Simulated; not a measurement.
# InAg2Tb, PBE: a self-consistent calculation at fixed positions

Program: an electronic-structure code (development build), plane waves with its own PAW datasets. The cell is strained, with displaced atoms. It was generated, and needn't be a real material.

## Input

Lengths are in Å, energies in eV and positions fractional. Keys for the starting density, mixing and convergence are left out.

```yaml
crystal:
  lattice:
    - [-0.045122, 3.444658, 3.646923]
    - [3.410446, 0.02791, 3.57389]
    - [3.275181, 3.236362, 0.163174]
  atoms:
    - { symbol: In, position: [0.011317, 0.999705, 0.982476] }
    - { symbol: Ag, position: [0.248557, 0.251854, 0.23865] }
    - { symbol: Ag, position: [0.746332, 0.766559, 0.740841] }
    - { symbol: Tb, position: [0.500359, 0.494251, 0.500901] }
kpoints:
  mp_grid: { grid: [5, 5, 5], shift: [0.5, 0.0, 0.5] }
magnetization:
  spin_polarized: false
scf:
  occupations: { method: fermi_dirac }
  lower_state_search: "off"
hamiltonian:
  pseudopotentials: { kind: paw }
  xc: pbe
basis:
  ecutwfc: 420
```

## Result

- Free energy: -30718.5467 eV per cell, -7679.6367 eV per atom (its zero depends on the PAW datasets)
- Energy extrapolated to zero smearing: -30718.1164 eV per cell
- Valence electrons: 70
- k-points at the start of the run: 63
- Spin: not polarised

Electrons near each atom are the smooth valence density's integral over a sphere (radii in Å: In 1.40, Ag 1.40, Tb 1.40). The spheres may overlap, only waves up to 11 Å⁻¹ are summed, and the values aren't ionic charges.

| Atom | Electrons |
|---|---|
| In 1 | 11.58 |
| Ag 2 | 18.22 |
| Ag 3 | 18.21 |
| Tb 4 | 17.01 |

Long-wave Fourier components of the smooth valence density, as its integral over the cell times exp(-iG·r), in electrons:

| h k l | d, Å | Re | Im |
|---|---|---|---|
| 1 0 0 | 4.056 | -4.92 | -0.64 |
| 1 1 1 | 3.975 | -6.01 | -0.04 |
| 0 1 0 | 3.943 | -3.25 | -0.57 |
| 0 0 1 | 3.734 | -4.36 | 1.08 |
| 1 1 0 | 3.521 | -6.36 | 1.02 |
| 0 1 1 | 3.361 | -6.34 | 1.14 |
| 1 0 1 | 3.317 | -6.22 | -1.96 |
| 2 1 1 | 2.503 | 37.8 | 0.91 |
| 1 2 1 | 2.467 | 37.2 | 0.14 |
| 1 -1 0 | 2.429 | 36.6 | 0.74 |
| 1 0 -1 | 2.397 | 36.1 | -2.04 |
| 0 1 -1 | 2.334 | 35.0 | -2.69 |
| 1 1 2 | 2.298 | 34.4 | 2.77 |
| 2 2 1 | 2.151 | -1.71 | -0.71 |

This state isn't known to be the ground state.
